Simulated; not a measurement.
# IrO3Sr, PBE +U: a self-consistent calculation at fixed positions

Program: an electronic-structure code (development build), plane waves with its own PAW datasets. The cell is a known structure type with other elements put in, at an estimated volume. It was generated, and needn't be a real material.

## Input

Lengths are in Å, energies in eV and positions fractional. Keys for the starting density, mixing and convergence are left out.

```yaml
crystal:
  lattice:
    - [4.0525678, 0.0, 0.0]
    - [0.0, 4.0525678, 0.0]
    - [0.0, 0.0, 4.0525678]
  atoms:
    - { symbol: Ir, position: [0.0, 0.0, 0.0], spin: 5.0 }
    - { symbol: O, position: [0.5, 0.0, 0.0] }
    - { symbol: O, position: [0.0, 0.5, 0.0] }
    - { symbol: O, position: [0.0, 0.0, 0.5] }
    - { symbol: Sr, position: [0.5, 0.5, 0.5] }
kpoints:
  mp_grid: { grid: [5, 5, 5], shift: [0.0, 0.0, 0.0] }
magnetization:
  spin_polarized: true
scf:
  occupations: { method: fermi_dirac }
hamiltonian:
  pseudopotentials: { kind: paw }
  xc: pbe
  hubbard:
    projectors: all-electron-ortho-atomic
    sites: [{ species: Ir, l: d, u_eff: 1.57 }]
basis:
  ecutwfc: 420
```

## Result

- Free energy: -17180.5610 eV per cell, -3436.1122 eV per atom (its zero depends on the PAW datasets)
- Energy extrapolated to zero smearing: -17180.4975 eV per cell
- Valence electrons: 45
- k-points at the start of the run: 10
- Spin: collinear
- Total spin moment of the cell: about 1.1 μB

Electrons near each atom are the smooth valence density's integral over a sphere (radii in Å: Ir 1.40, O 0.95, Sr 1.40). The spheres may overlap, only waves up to 11 Å⁻¹ are summed, and the values aren't ionic charges. The spin moments are the program's own, from other spheres that don't overlap.

| Atom | Electrons | Spin moment, μB |
|---|---|---|
| Ir 1 | 16.26 | 0.51 |
| O 2 | 5.69 | 0.12 |
| O 3 | 5.69 | 0.12 |
| O 4 | 5.69 | 0.12 |
| Sr 5 | 7.98 | 0.01 |

Eigenvalues of the Hubbard occupation matrices (spin up; spin down):

- Ir 1 5d: 0.45 0.45 0.98 0.98 0.98; 0.40 0.40 0.81 0.81 0.81

Long-wave Fourier components of the smooth valence density, as the integral over the cell of the density times exp(-iG·r), in electrons:

| h k l | d, Å | Re | Im |
|---|---|---|---|
| 0 0 1 | 4.053 | 11.2 | 0.00 |
| 0 1 0 | 4.053 | 11.2 | 0.00 |
| 1 0 0 | 4.053 | 11.2 | 0.00 |
| 0 1 1 | 2.866 | 9.32 | 0.00 |
| 0 1 -1 | 2.866 | 9.32 | 0.00 |
| 1 0 1 | 2.866 | 9.32 | 0.00 |
| 1 0 -1 | 2.866 | 9.32 | 0.00 |
| 1 1 0 | 2.866 | 9.32 | 0.00 |
| 1 -1 0 | 2.866 | 9.32 | 0.00 |
| 1 1 1 | 2.340 | -6.78 | 0.00 |
| 1 1 -1 | 2.340 | -6.78 | 0.00 |
| 1 -1 1 | 2.340 | -6.78 | 0.00 |
| 1 -1 -1 | 2.340 | -6.78 | 0.00 |
| 0 0 2 | 2.026 | 17.3 | 0.00 |

This state isn't known to be the ground state.
